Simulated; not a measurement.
# Bi6Ce2Ge3, a composed functional: a self-consistent calculation at fixed positions

Program: an electronic-structure code (development build), plane waves with its own PAW datasets. The cell is a known structure type with other elements put in, then strained and with its atoms displaced. It was generated, and needn't be a real material.

## Input

Lengths are in Å, energies in eV and positions fractional. Keys for the starting density, mixing and convergence are left out.

```yaml
crystal:
  lattice:
    - [8.668929, 0.069587, 0.080886]
    - [-4.274201, 7.475218, 0.020578]
    - [0.043056, 0.037507, 4.719442]
  atoms:
    - { symbol: Bi, position: [0.169191, 0.006317, 0.980649] }
    - { symbol: Bi, position: [0.828752, 0.809675, 0.969939] }
    - { symbol: Bi, position: [0.99309, 0.190247, 0.000156] }
    - { symbol: Ce, position: [0.316506, 0.647397, 0.994022] }
    - { symbol: Ce, position: [0.660149, 0.338914, 0.023911] }
    - { symbol: Ge, position: [0.408579, 0.995022, 0.463845] }
    - { symbol: Ge, position: [0.616836, 0.611252, 0.529862] }
    - { symbol: Ge, position: [0.022946, 0.394224, 0.503417] }
    - { symbol: Bi, position: [0.724984, 0.0233, 0.517433] }
    - { symbol: Bi, position: [0.270706, 0.280479, 0.498911] }
    - { symbol: Bi, position: [0.995445, 0.695667, 0.528581] }
kpoints:
  mp_grid: { grid: [3, 3, 4], shift: [0.0, 0.5, 0.5] }
magnetization:
  spin_polarized: false
scf:
  occupations: { method: fermi_dirac }
  lower_state_search: "off"
hamiltonian:
  pseudopotentials: { kind: paw }
  xc: { exchange: rpbe, correlation: lda }
basis:
  ecutwfc: 420
```

## Result

- Free energy: -101367.3247 eV per cell, -9215.2113 eV per atom (its zero depends on the PAW datasets)
- Energy extrapolated to zero smearing: -101366.9535 eV per cell
- Valence electrons: 156
- k-points at the start of the run: 18
- Spin: not polarised

Electrons near each atom are the smooth valence density's integral over a sphere (radii in Å: Bi 1.40, Ce 1.40, Ge 1.40). The spheres may overlap, only waves up to 11 Å⁻¹ are summed, and the values aren't ionic charges.

| Atom | Electrons |
|---|---|
| Bi 1 | 13.17 |
| Bi 2 | 13.15 |
| Bi 3 | 13.12 |
| Ce 4 | 9.28 |
| Ce 5 | 9.30 |
| Ge 6 | 12.86 |
| Ge 7 | 12.86 |
| Ge 8 | 13.03 |
| Bi 9 | 12.97 |
| Bi 10 | 12.97 |
| Bi 11 | 12.97 |

Long-wave Fourier components of the smooth valence density, as its integral over the cell times exp(-iG·r), in electrons:

| h k l | d, Å | Re | Im |
|---|---|---|---|
| 1 0 0 | 7.559 | 18.4 | 0.07 |
| 0 1 0 | 7.509 | 10.7 | -2.71 |
| 1 -1 0 | 7.456 | 13.3 | 2.41 |
| 0 0 1 | 4.718 | -19.7 | 5.54 |
| 1 1 0 | 4.365 | -15.5 | -8.99 |
| 2 -1 0 | 4.333 | -4.91 | 13.2 |
| 1 -2 0 | 4.305 | -19.0 | -10.1 |
| 1 0 1 | 4.046 | 9.38 | 4.32 |
| 0 1 1 | 4.024 | 6.01 | -0.84 |
| 1 -1 1 | 4.001 | 13.9 | 2.82 |
| 1 -1 -1 | 3.973 | 15.0 | -9.08 |
| 0 1 -1 | 3.967 | 17.1 | 2.19 |
| 1 0 -1 | 3.960 | 16.2 | -4.48 |
| 2 0 0 | 3.779 | -0.71 | -4.27 |

This state isn't known to be the ground state.
